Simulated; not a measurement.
# S6P2Tl2, a composed functional: a self-consistent calculation at fixed positions

Program: an electronic-structure code (development build), plane waves with its own PAW datasets. The cell is a slab in vacuum. It was generated, and needn't be a real material.

## Input

Lengths are in Å, energies in eV and positions fractional. Keys for the starting density, mixing and convergence are left out.

```yaml
crystal:
  lattice:
    - [6.727149, 0.0, 0.0]
    - [-2.280982, -6.355926, 0.0]
    - [0.0, 0.0, 20.63082942]
  atoms:
    - { symbol: S, position: [0.433576, 0.189717, 0.44961502] }
    - { symbol: S, position: [0.817536, 0.575027, 0.45208874] }
    - { symbol: P, position: [0.733561, 0.274379, 0.41200476] }
    - { symbol: P, position: [0.529222, 0.477078, 0.49370162] }
    - { symbol: Tl, position: [0.044251, 0.444146, 0.57655494] }
    - { symbol: Tl, position: [0.588282, 0.949704, 0.57624916] }
    - { symbol: S, position: [0.884374, 0.121978, 0.44670014] }
    - { symbol: S, position: [0.063918, 0.936923, 0.57558126] }
    - { symbol: S, position: [0.338608, 0.648278, 0.46614569] }
    - { symbol: S, position: [0.536585, 0.459091, 0.58799524] }
kpoints:
  mp_grid: { grid: [3, 3, 1], shift: [0.0, 0.5, 0.0] }
magnetization:
  spin_polarized: false
scf:
  occupations: { method: fermi_dirac }
  lower_state_search: "off"
hamiltonian:
  pseudopotentials: { kind: paw }
  xc: { exchange: pbe, correlation: lyp }
efield:
  axis: 3
  dipole_correction: true
basis:
  ecutwfc: 420
```

## Result

- Free energy: -29790.2151 eV per cell, -2979.0215 eV per atom (its zero depends on the PAW datasets)
- Energy extrapolated to zero smearing: -29790.1052 eV per cell
- Valence electrons: 72
- k-points at the start of the run: 5
- Spin: not polarised

Electrons near each atom are the smooth valence density's integral over a sphere (radii in Å: S 1.32, P 1.39, Tl 1.40). The spheres may overlap, only waves up to 11 Å⁻¹ are summed, and the values aren't ionic charges.

| Atom | Electrons |
|---|---|
| S 1 | 5.63 |
| S 2 | 5.63 |
| P 3 | 5.57 |
| P 4 | 5.81 |
| Tl 5 | 11.13 |
| Tl 6 | 11.13 |
| S 7 | 5.61 |
| S 8 | 4.93 |
| S 9 | 5.35 |
| S 10 | 5.49 |

Long-wave Fourier components of the smooth valence density, as its integral over the cell times exp(-iG·r), in electrons:

| h k l | d, Å | Re | Im |
|---|---|---|---|
| 0 0 1 | 20.631 | -64.5 | 8.06 |
| 0 0 2 | 10.315 | 44.8 | -12.9 |
| 0 0 3 | 6.877 | -19.8 | 12.6 |
| 0 1 0 | 6.356 | -6.37 | -5.83 |
| 1 0 0 | 6.332 | -4.54 | 7.98 |
| 0 1 1 | 6.074 | 2.94 | 5.22 |
| 0 1 -1 | 6.074 | 9.06 | 4.59 |
| 1 0 1 | 6.053 | 6.29 | -6.16 |
| 1 0 -1 | 6.053 | 2.42 | -7.50 |
| 1 -1 0 | 5.512 | -8.58 | 6.25 |
| 0 1 2 | 5.411 | 0.03 | -3.31 |
| 0 1 -2 | 5.411 | -10.1 | -1.80 |
| 1 0 2 | 5.396 | -7.03 | 2.52 |
| 1 0 -2 | 5.396 | -0.73 | 5.20 |

This state isn't known to be the ground state.
